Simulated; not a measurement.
# NdO3V, PBE: a self-consistent calculation at fixed positions

Program: an electronic-structure code (development build), plane waves with its own PAW datasets. The cell is strained, with displaced atoms. It was generated, and needn't be a real material.

## Input

Lengths are in Å, energies in eV and positions fractional. Keys for the starting density, mixing and convergence are left out.

```yaml
crystal:
  lattice:
    - [3.897427, -0.029353, -0.005516]
    - [-0.029353, 3.866734, 0.011153]
    - [-0.005516, 0.011153, 3.866716]
  atoms:
    - { symbol: Nd, position: [0.011527, 0.993728, 0.991418] }
    - { symbol: O, position: [0.496882, 0.51724, 0.990855] }
    - { symbol: O, position: [0.998311, 0.488929, 0.506572] }
    - { symbol: O, position: [0.484705, 0.995851, 0.499122] }
    - { symbol: V, position: [0.489657, 0.494603, 0.488374] }
kpoints:
  mp_grid: { grid: [5, 5, 5], shift: [0.5, 0.5, 0.5] }
magnetization:
  spin_polarized: false
scf:
  occupations: { method: fermi_dirac }
  lower_state_search: "off"
hamiltonian:
  pseudopotentials: { kind: paw }
  xc: pbe
basis:
  ecutwfc: 420
```

## Result

- Free energy: -11950.6157 eV per cell, -2390.1231 eV per atom (its zero depends on the PAW datasets)
- Energy extrapolated to zero smearing: -11950.3070 eV per cell
- Valence electrons: 45
- k-points at the start of the run: 63
- Spin: not polarised

Electrons near each atom are the smooth valence density's integral over a sphere (radii in Å: Nd 1.40, O 0.95, V 1.40). The spheres may overlap, only waves up to 11 Å⁻¹ are summed, and the values aren't ionic charges.

| Atom | Electrons |
|---|---|
| Nd 1 | 11.46 |
| O 2 | 5.73 |
| O 3 | 5.72 |
| O 4 | 5.73 |
| V 5 | 13.45 |

Long-wave Fourier components of the smooth valence density, as the integral over the cell of the density times exp(-iG·r), in electrons:

| h k l | d, Å | Re | Im |
|---|---|---|---|
| 1 0 0 | 3.897 | -6.15 | -1.80 |
| 0 0 1 | 3.867 | -6.17 | 0.23 |
| 0 1 0 | 3.866 | -6.14 | 0.34 |
| 1 -1 0 | 2.766 | 9.40 | 0.07 |
| 1 0 -1 | 2.749 | 9.32 | -0.48 |
| 0 1 1 | 2.742 | 9.29 | 1.58 |
| 1 0 1 | 2.741 | 9.26 | 1.19 |
| 0 1 -1 | 2.726 | 9.31 | 0.69 |
| 1 1 0 | 2.724 | 9.26 | -0.66 |
| 1 -1 -1 | 2.256 | 8.25 | -0.01 |
| 1 -1 1 | 2.243 | 8.18 | -0.36 |
| 1 1 1 | 2.229 | 8.22 | -0.55 |
| 1 1 -1 | 2.225 | 8.03 | -0.20 |
| 2 0 0 | 1.948 | 17.1 | 1.02 |

This state isn't known to be the ground state. Spin polarisation was switched off, and a magnetic state may lie much lower.
